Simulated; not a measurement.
# La8In8Pd16, a composed functional: a self-consistent calculation at fixed positions

Program: an electronic-structure code (development build), plane waves with its own PAW datasets. The cell is a crystal's, with a point defect. It was generated, and needn't be a real material.

## Input

Lengths are in Å, energies in eV and positions fractional. Keys for the starting density, mixing and convergence are left out.

```yaml
crystal:
  lattice:
    - [4.369689, 7.823681, -0.023279]
    - [-4.540909, 7.922535, 0.010723]
    - [2.150605, 3.90454, 9.256337]
  atoms:
    - { symbol: La, position: [0.999, 0.165208, 0.265333] }
    - { symbol: La, position: [0.031673, 0.658992, 0.241257] }
    - { symbol: La, position: [0.55397, 0.162661, 0.228396] }
    - { symbol: La, position: [0.553366, 0.666863, 0.251737] }
    - { symbol: La, position: [0.437814, 0.311134, 0.744378] }
    - { symbol: La, position: [0.458353, 0.83559, 0.751877] }
    - { symbol: La, position: [0.950849, 0.320192, 0.764736] }
    - { symbol: La, position: [0.95154, 0.832661, 0.754021] }
    - { symbol: In, position: [0.995618, 0.029032, 0.016226] }
    - { symbol: In, position: [0.018386, 0.483406, 0.00035] }
    - { symbol: In, position: [0.482269, 0.018492, 0.004589] }
    - { symbol: In, position: [0.492255, 0.481572, 0.030166] }
    - { symbol: Pd, position: [0.281785, 0.97221, 0.488957] }
    - { symbol: In, position: [0.235424, 0.476164, 0.527454] }
    - { symbol: In, position: [0.73396, 0.995626, 0.498106] }
    - { symbol: In, position: [0.715863, 0.51711, 0.498606] }
    - { symbol: Pd, position: [0.391119, 0.149352, 0.579468] }
    - { symbol: Pd, position: [0.405248, 0.65292, 0.593089] }
    - { symbol: Pd, position: [0.872994, 0.158433, 0.572924] }
    - { symbol: In, position: [0.876666, 0.667218, 0.604279] }
    - { symbol: Pd, position: [0.299685, 0.308444, 0.085163] }
    - { symbol: Pd, position: [0.305533, 0.851517, 0.08233] }
    - { symbol: Pd, position: [0.797118, 0.33808, 0.091956] }
    - { symbol: Pd, position: [0.826424, 0.830429, 0.068259] }
    - { symbol: Pd, position: [0.176363, 0.154313, 0.949895] }
    - { symbol: Pd, position: [0.179294, 0.675904, 0.93377] }
    - { symbol: Pd, position: [0.70559, 0.15926, 0.932574] }
    - { symbol: Pd, position: [0.725701, 0.68312, 0.89479] }
    - { symbol: Pd, position: [0.112532, 0.353465, 0.420304] }
    - { symbol: Pd, position: [0.114724, 0.846309, 0.40746] }
    - { symbol: Pd, position: [0.606578, 0.321804, 0.442986] }
    - { symbol: Pd, position: [0.655038, 0.810333, 0.420245] }
kpoints:
  mp_grid: { grid: [3, 3, 2], shift: [0.5, 0.0, 0.5] }
magnetization:
  spin_polarized: false
scf:
  occupations: { method: fermi_dirac }
  lower_state_search: "off"
hamiltonian:
  pseudopotentials: { kind: paw }
  xc:
    exchange: { pbe: { weight: 1.0, kappa: 0.524, mu: 0.1665 } }
    correlation: pbe
basis:
  ecutwfc: 420
```

## Result

- Free energy: -204764.5435 eV per cell, -6398.8920 eV per atom (its zero depends on the PAW datasets)
- Energy extrapolated to zero smearing: -204764.2573 eV per cell
- Valence electrons: 480
- k-points at the start of the run: 9
- Spin: not polarised

Electrons near each atom are the smooth valence density's integral over a sphere (radii in Å: La 1.40, In 1.40, Pd 1.40). The spheres may overlap, only waves up to 11 Å⁻¹ are summed, and the values aren't ionic charges.

| Atom | Electrons |
|---|---|
| La 1 | 8.41 |
| La 2 | 8.37 |
| La 3 | 8.35 |
| La 4 | 8.24 |
| La 5 | 8.33 |
| La 6 | 8.33 |
| La 7 | 8.27 |
| La 8 | 8.36 |
| In 9 | 12.07 |
| In 10 | 11.77 |
| In 11 | 11.89 |
| In 12 | 11.63 |
| Pd 13 | 17.23 |
| In 14 | 11.78 |
| In 15 | 11.92 |
| In 16 | 12.04 |
| Pd 17 | 17.55 |
| Pd 18 | 17.59 |
| Pd 19 | 17.33 |
| In 20 | 11.88 |
| Pd 21 | 17.56 |
| Pd 22 | 17.44 |
| Pd 23 | 17.60 |
| Pd 24 | 17.50 |
| Pd 25 | 17.80 |
| Pd 26 | 17.43 |
| Pd 27 | 17.50 |
| Pd 28 | 17.41 |
| Pd 29 | 17.32 |
| Pd 30 | 17.32 |
| Pd 31 | 17.54 |
| Pd 32 | 17.60 |

Long-wave Fourier components of the smooth valence density, as the integral over the cell of the density times exp(-iG·r), in electrons:

| h k l | d, Å | Re | Im |
|---|---|---|---|
| 0 0 1 | 9.268 | 2.55 | -6.30 |
| 0 1 0 | 7.828 | 15.9 | -6.49 |
| 1 1 0 | 7.250 | -4.03 | -1.89 |
| 1 1 1 | 7.241 | -6.83 | 0.40 |
| 1 0 0 | 7.115 | 0.34 | 0.26 |
| 1 0 1 | 7.078 | 17.0 | -6.55 |
| 0 1 1 | 5.997 | -3.83 | -5.82 |
| 0 1 -1 | 5.963 | 6.09 | -1.29 |
| 1 1 -1 | 4.864 | -0.19 | 11.2 |
| 1 1 2 | 4.856 | 4.37 | -10.1 |
| 1 0 -1 | 4.832 | 20.6 | 3.94 |
| 1 0 2 | 4.797 | -13.8 | 7.93 |
| 0 0 2 | 4.634 | 154 | -11.8 |
| 2 1 1 | 4.479 | 0.50 | -4.22 |

This state isn't known to be the ground state.
